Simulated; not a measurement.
# MgSb2H2, r2SCAN: a self-consistent calculation at fixed positions

Program: an electronic-structure code (development build), plane waves with its own PAW datasets. The cell is a known structure type with other elements put in, then strained and with its atoms displaced. It was generated, and needn't be a real material.

## Input

Lengths are in Å, energies in eV and positions fractional. Keys for the starting density, mixing and convergence are left out.

```yaml
crystal:
  lattice:
    - [3.921009, 0.01335, -0.052281]
    - [-1.948943, 3.461465, -0.019083]
    - [-0.078795, -0.078703, 5.947517]
  atoms:
    - { symbol: Mg, position: [0.000848, 0.006108, 0.997315] }
    - { symbol: Sb, position: [0.329053, 0.660057, 0.778632] }
    - { symbol: Sb, position: [0.665771, 0.333008, 0.219191] }
    - { symbol: H, position: [0.356481, 0.648377, 0.579211] }
    - { symbol: H, position: [0.646988, 0.362913, 0.419535] }
kpoints:
  mp_grid: { grid: [5, 5, 3], shift: [0.5, 0.5, 0.0] }
magnetization:
  spin_polarized: false
scf:
  occupations: { method: gaussian, width: 0.0619 }
  lower_state_search: "off"
hamiltonian:
  pseudopotentials: { kind: paw }
  xc: r2scan
basis:
  ecutwfc: 500
```

## Result

- Free energy: -14946.0213 eV per cell, -2989.2043 eV per atom (its zero depends on the PAW datasets)
- Energy extrapolated to zero smearing: -14946.0199 eV per cell
- Valence electrons: 42
- k-points at the start of the run: 38
- Spin: not polarised

Electrons near each atom are the smooth valence density's integral over a sphere (radii in Å: Mg 1.40, Sb 1.40, H 0.66). The spheres may overlap, only waves up to 11 Å⁻¹ are summed, and the values aren't ionic charges.

| Atom | Electrons |
|---|---|
| Mg 1 | 9.47 |
| Sb 2 | 13.83 |
| Sb 3 | 13.82 |
| H 4 | 1.15 |
| H 5 | 1.14 |

Long-wave Fourier components of the smooth valence density, as its integral over the cell times exp(-iG·r), in electrons:

| h k l | d, Å | Re | Im |
|---|---|---|---|
| 0 0 1 | 5.944 | 12.2 | 0.18 |
| 0 1 0 | 3.467 | -3.66 | -0.49 |
| 1 0 0 | 3.422 | -3.07 | -0.19 |
| 1 -1 0 | 3.403 | -2.52 | 0.30 |
| 0 1 -1 | 3.030 | 21.7 | -0.25 |
| 1 0 -1 | 3.013 | -9.57 | -0.32 |
| 0 0 2 | 2.972 | -8.55 | 0.02 |
| 1 -1 -1 | 2.966 | 21.5 | -0.03 |
| 0 1 1 | 2.962 | -9.20 | -0.64 |
| 1 -1 1 | 2.941 | -9.95 | 0.32 |
| 1 0 1 | 2.920 | 21.5 | 0.38 |
| 0 1 -2 | 2.286 | 15.9 | -0.30 |
| 1 0 -2 | 2.285 | 8.36 | -0.25 |
| 1 -1 -2 | 2.250 | 15.5 | -0.23 |

This state isn't known to be the ground state.
